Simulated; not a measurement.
# InRb2F6Bi, r2SCAN with spin-orbit coupling: a self-consistent calculation at fixed positions

Program: an electronic-structure code (development build), plane waves with its own PAW datasets. The cell is a known structure type with other elements put in, then strained and with its atoms displaced. It was generated, and needn't be a real material.

## Input

Lengths are in Å, energies in eV and positions fractional. Keys for the starting density, mixing and convergence are left out.

```yaml
crystal:
  lattice:
    - [0.008726, 4.827518, 4.981476]
    - [4.972075, -0.025143, 5.015346]
    - [4.884127, 4.77344, 0.062804]
  atoms:
    - { symbol: In, position: [0.453337, 0.514025, 0.500053] }
    - { symbol: Rb, position: [0.280856, 0.238399, 0.229304] }
    - { symbol: Rb, position: [0.716109, 0.803464, 0.725079] }
    - { symbol: F, position: [0.792406, 0.222274, 0.268512] }
    - { symbol: F, position: [0.224566, 0.75561, 0.232169] }
    - { symbol: F, position: [0.216562, 0.787896, 0.772597] }
    - { symbol: F, position: [0.758725, 0.22358, 0.817138] }
    - { symbol: F, position: [0.195384, 0.21135, 0.807284] }
    - { symbol: F, position: [0.754461, 0.745149, 0.21705] }
    - { symbol: Bi, position: [0.977994, 0.019975, 0.002663] }
kpoints:
  mp_grid: { grid: [3, 3, 3], shift: [0.0, 0.5, 0.0] }
magnetization:
  noncollinear: true
  spin_orbit: true
scf:
  occupations: { method: fermi_dirac, width: 0.0361 }
hamiltonian:
  pseudopotentials: { kind: paw_fr }
  xc: r2scan
basis:
  ecutwfc: 500
```

## Result

- Free energy: -29392.0557 eV per cell, -2939.2056 eV per atom (its zero depends on the PAW datasets)
- Energy extrapolated to zero smearing: -29392.0557 eV per cell
- Valence electrons: 88
- k-points at the start of the run: 14
- Spin: spinor wavefunctions, with every site's spin moment under 0.01 μB

Electrons near each atom are the smooth valence density's integral over a sphere (radii in Å: In 1.40, Rb 1.40, F 0.96, Bi 1.40). The spheres may overlap, only waves up to 11 Å⁻¹ are summed, and the values aren't ionic charges.

| Atom | Electrons |
|---|---|
| In 1 | 11.23 |
| Rb 2 | 7.42 |
| Rb 3 | 7.42 |
| F 4 | 6.69 |
| F 5 | 6.71 |
| F 6 | 6.69 |
| F 7 | 6.78 |
| F 8 | 6.75 |
| F 9 | 6.67 |
| Bi 10 | 12.92 |

Long-wave Fourier components of the smooth valence density, as its integral over the cell times exp(-iG·r), in electrons:

| h k l | d, Å | Re | Im |
|---|---|---|---|
| 0 1 0 | 5.714 | 9.32 | -0.57 |
| 1 1 1 | 5.674 | 4.91 | -2.24 |
| 1 0 0 | 5.664 | 5.74 | -1.06 |
| 0 0 1 | 5.579 | 8.30 | -1.20 |
| 1 1 0 | 4.966 | 22.6 | 1.03 |
| 0 1 1 | 4.923 | 21.8 | -0.95 |
| 1 0 1 | 4.812 | 22.0 | 2.51 |
| 1 2 1 | 3.531 | 16.3 | -2.39 |
| 1 -1 0 | 3.470 | 14.9 | 7.05 |
| 2 1 1 | 3.467 | 15.2 | -1.42 |
| 1 0 -1 | 3.462 | 16.1 | 1.51 |
| 0 1 -1 | 3.445 | 16.5 | -7.65 |
| 1 1 2 | 3.413 | 16.6 | 10.2 |
| 2 2 1 | 3.000 | 0.51 | -4.22 |

This state isn't known to be the ground state.
